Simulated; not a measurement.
# C2Ag2, r2SCAN: a self-consistent calculation at fixed positions

Program: an electronic-structure code (development build), plane waves with its own PAW datasets. The cell is a known structure type with other elements put in, then strained and with its atoms displaced. It was generated, and needn't be a real material.

## Input

Lengths are in Å, energies in eV and positions fractional. Keys for the starting density, mixing and convergence are left out.

```yaml
crystal:
  lattice:
    - [2.857359, -0.004925, 0.173455]
    - [-1.432945, 2.391615, -0.040622]
    - [-0.907697, 0.959186, 7.896245]
  atoms:
    - { symbol: C, position: [0.34652, 0.612757, 0.120645] }
    - { symbol: C, position: [0.605055, 0.332308, 0.866768] }
    - { symbol: Ag, position: [0.875973, 0.112867, 0.633356] }
    - { symbol: Ag, position: [0.117256, 0.860388, 0.35755] }
kpoints:
  mp_grid: { grid: [7, 7, 3], shift: [0.0, 0.0, 0.0] }
magnetization:
  spin_polarized: false
scf:
  occupations: { method: fermi_dirac }
  lower_state_search: "off"
hamiltonian:
  pseudopotentials: { kind: paw }
  xc: r2scan
basis:
  ecutwfc: 500
```

## Result

- Free energy: -15700.2723 eV per cell, -3925.0681 eV per atom (its zero depends on the PAW datasets)
- Energy extrapolated to zero smearing: -15700.2352 eV per cell
- Valence electrons: 46
- k-points at the start of the run: 74
- Spin: not polarised

Electrons near each atom are the smooth valence density's integral over a sphere (radii in Å: C 1.06, Ag 1.40). The spheres may overlap, only waves up to 11 Å⁻¹ are summed, and the values aren't ionic charges.

| Atom | Electrons |
|---|---|
| C 1 | 3.04 |
| C 2 | 3.05 |
| Ag 3 | 18.29 |
| Ag 4 | 18.29 |

Long-wave Fourier components of the smooth valence density, as its integral over the cell times exp(-iG·r), in electrons:

| h k l | d, Å | Re | Im |
|---|---|---|---|
| 0 0 1 | 7.917 | -17.9 | -0.45 |
| 0 0 2 | 3.958 | -4.79 | -0.27 |
| 0 0 3 | 2.639 | 16.8 | 1.36 |
| 1 0 0 | 2.452 | 13.2 | -0.01 |
| 1 -1 0 | 2.441 | 0.02 | -0.02 |
| 1 -1 -1 | 2.414 | 13.1 | -1.28 |
| 0 1 0 | 2.366 | 12.4 | 0.88 |
| 1 0 1 | 2.360 | -23.2 | -1.58 |
| 0 1 1 | 2.359 | 2.12 | 0.27 |
| 1 0 -1 | 2.326 | 1.19 | 0.01 |
| 1 -1 1 | 2.259 | -13.3 | 0.55 |
| 1 -1 -2 | 2.197 | -21.0 | 2.48 |
| 0 1 -1 | 2.185 | -21.1 | -1.37 |
| 0 1 2 | 2.168 | -13.1 | -1.64 |

This state isn't known to be the ground state.
